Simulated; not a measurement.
# La6Sb2O6, a composed functional: a self-consistent calculation at fixed positions

Program: an electronic-structure code (development build), plane waves with its own PAW datasets. The cell is strained, with displaced atoms. It was generated, and needn't be a real material.

## Input

Lengths are in Å, energies in eV and positions fractional. Keys for the starting density, mixing and convergence are left out.

```yaml
crystal:
  lattice:
    - [0.001667, 4.135588, 0.079539]
    - [6.923783, -2.06498, 0.018936]
    - [-1.119507, 1.857297, -10.802332]
  atoms:
    - { symbol: La, position: [0.616447, 0.790364, 0.557902] }
    - { symbol: La, position: [0.395714, 0.210011, 0.437539] }
    - { symbol: La, position: [0.611224, 0.358759, 0.102187] }
    - { symbol: La, position: [0.350747, 0.654631, 0.899602] }
    - { symbol: La, position: [0.162505, 0.095591, 0.792411] }
    - { symbol: La, position: [0.855272, 0.897137, 0.20752] }
    - { symbol: Sb, position: [0.114849, 0.563518, 0.323541] }
    - { symbol: Sb, position: [0.861572, 0.443108, 0.683168] }
    - { symbol: O, position: [0.189212, 0.964638, 0.582023] }
    - { symbol: O, position: [0.833441, 0.031035, 0.413632] }
    - { symbol: O, position: [0.431718, 0.087199, 0.204877] }
    - { symbol: O, position: [0.559258, 0.917654, 0.802056] }
    - { symbol: O, position: [0.165159, 0.313168, 0.994374] }
    - { symbol: O, position: [0.841839, 0.69867, 0.017933] }
kpoints:
  mp_grid: { grid: [5, 3, 2], shift: [0.0, 0.0, 0.5] }
magnetization:
  spin_polarized: false
scf:
  occupations: { method: fermi_dirac }
  lower_state_search: "off"
hamiltonian:
  pseudopotentials: { kind: paw }
  xc: { exchange: { b88: 0.13, slater: 0.87 }, correlation: lyp }
basis:
  ecutwfc: 420
```

## Result

- Free energy: -52176.6145 eV per cell, -3726.9010 eV per atom (its zero depends on the PAW datasets)
- Energy extrapolated to zero smearing: -52176.6047 eV per cell
- Valence electrons: 132
- k-points at the start of the run: 15
- Spin: not polarised

Electrons near each atom are the smooth valence density's integral over a sphere (radii in Å: La 1.40, Sb 1.40, O 0.95). The spheres may overlap, only waves up to 11 Å⁻¹ are summed, and the values aren't ionic charges.

| Atom | Electrons |
|---|---|
| La 1 | 8.20 |
| La 2 | 8.20 |
| La 3 | 8.30 |
| La 4 | 8.29 |
| La 5 | 8.22 |
| La 6 | 8.27 |
| Sb 7 | 13.23 |
| Sb 8 | 13.21 |
| O 9 | 5.64 |
| O 10 | 5.65 |
| O 11 | 5.62 |
| O 12 | 5.65 |
| O 13 | 5.60 |
| O 14 | 5.61 |

Long-wave Fourier components of the smooth valence density, as its integral over the cell times exp(-iG·r), in electrons:

| h k l | d, Å | Re | Im |
|---|---|---|---|
| 0 0 1 | 10.826 | -4.44 | -0.80 |
| 0 1 0 | 6.882 | 0.08 | 1.43 |
| 0 1 -1 | 6.124 | -7.05 | -0.10 |
| 0 1 1 | 5.536 | -9.90 | 0.09 |
| 0 0 2 | 5.413 | -6.37 | 0.62 |
| 0 1 -2 | 4.505 | 2.25 | -0.27 |
| 0 1 2 | 4.042 | -4.92 | 1.46 |
| 1 0 0 | 3.939 | 5.47 | -0.56 |
| 1 -1 0 | 3.901 | -3.30 | -3.63 |
| 1 -1 1 | 3.894 | 5.08 | -0.98 |
| 1 0 1 | 3.844 | -5.28 | -2.42 |
| 0 0 3 | 3.609 | 6.29 | -2.00 |
| 1 0 -1 | 3.574 | -2.65 | 0.11 |
| 1 -1 -1 | 3.481 | 9.00 | 2.32 |

This state isn't known to be the ground state.
